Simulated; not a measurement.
# Au4K2, HSE06: a self-consistent calculation at fixed positions

Program: an electronic-structure code (development build), plane waves with its own PAW datasets. The cell is a known structure type with other elements put in, at an estimated volume, with no exact symmetry. It was generated, and needn't be a real material.

## Input

Lengths are in Å, energies in eV and positions fractional. Keys for the starting density, mixing and convergence are left out.

```yaml
crystal:
  lattice:
    - [0.02153278, 4.71101862, 0.00418751]
    - [3.69617821, -2.33505071, 3.99551383]
    - [3.73587191, 2.36885144, -4.01228693]
  atoms:
    - { symbol: Au, position: [0.267753, 0.303893, 0.075122] }
    - { symbol: Au, position: [0.364972, 0.852522, 0.690916] }
    - { symbol: Au, position: [0.676351, 0.067521, 0.243923] }
    - { symbol: Au, position: [0.638232, 0.728033, 0.962784] }
    - { symbol: K, position: [0.912142, 0.694406, 0.336111] }
    - { symbol: K, position: [0.012936, 0.311166, 0.696429] }
kpoints:
  mp_grid: { grid: [3, 2, 2], shift: [0, 0, 0] }
magnetization:
  spin_polarized: false
scf:
  occupations: { method: fermi_dirac, width: 0.0634 }
hamiltonian:
  pseudopotentials: { kind: paw }
  xc: hse06
basis:
  ecutwfc: 420
```

## Result

The hybrid ran on the mesh above. Its free energy and density were then corrected to a 5×4×4 mesh, by adding the change that a PBE run showed between the two meshes.

- Free energy: -55685.1295 eV per cell, -9280.8549 eV per atom (its zero depends on the PAW datasets)
- Valence electrons: 94
- k-points at the start of the run: 8
- Spin: not polarised

Electrons near each atom are the smooth valence density's integral over a sphere (radii in Å: Au 1.40, K 1.40). The spheres may overlap, only waves up to 11 Å⁻¹ are summed, and the values aren't ionic charges.

| Atom | Electrons |
|---|---|
| Au 1 | 18.02 |
| Au 2 | 17.85 |
| Au 3 | 18.16 |
| Au 4 | 18.16 |
| K 5 | 7.95 |
| K 6 | 7.92 |

Long-wave Fourier components of the smooth valence density, as its integral over the cell times exp(-iG·r), in electrons:

| h k l | d, Å | Re | Im |
|---|---|---|---|
| 0 0 1 | 5.461 | 19.0 | -4.09 |
| 0 1 0 | 5.436 | 11.8 | 7.22 |
| 1 0 0 | 4.064 | -15.4 | 1.51 |
| 1 -1 1 | 4.058 | 26.1 | 2.84 |
| 0 1 -1 | 4.006 | 8.60 | -0.11 |
| 1 0 1 | 3.995 | 5.14 | -1.77 |
| 1 -1 0 | 3.962 | 0.05 | 20.9 |
| 0 1 1 | 3.716 | -21.7 | -7.16 |
| 1 -1 2 | 2.830 | 39.6 | 3.14 |
| 1 1 0 | 2.828 | -21.5 | -4.53 |
| 1 0 -1 | 2.823 | -22.4 | 2.68 |
| 1 -2 1 | 2.812 | 8.63 | 5.31 |
| 1 0 2 | 2.754 | -21.9 | 0.20 |
| 1 1 1 | 2.750 | 17.2 | 6.89 |

This state isn't known to be the ground state.
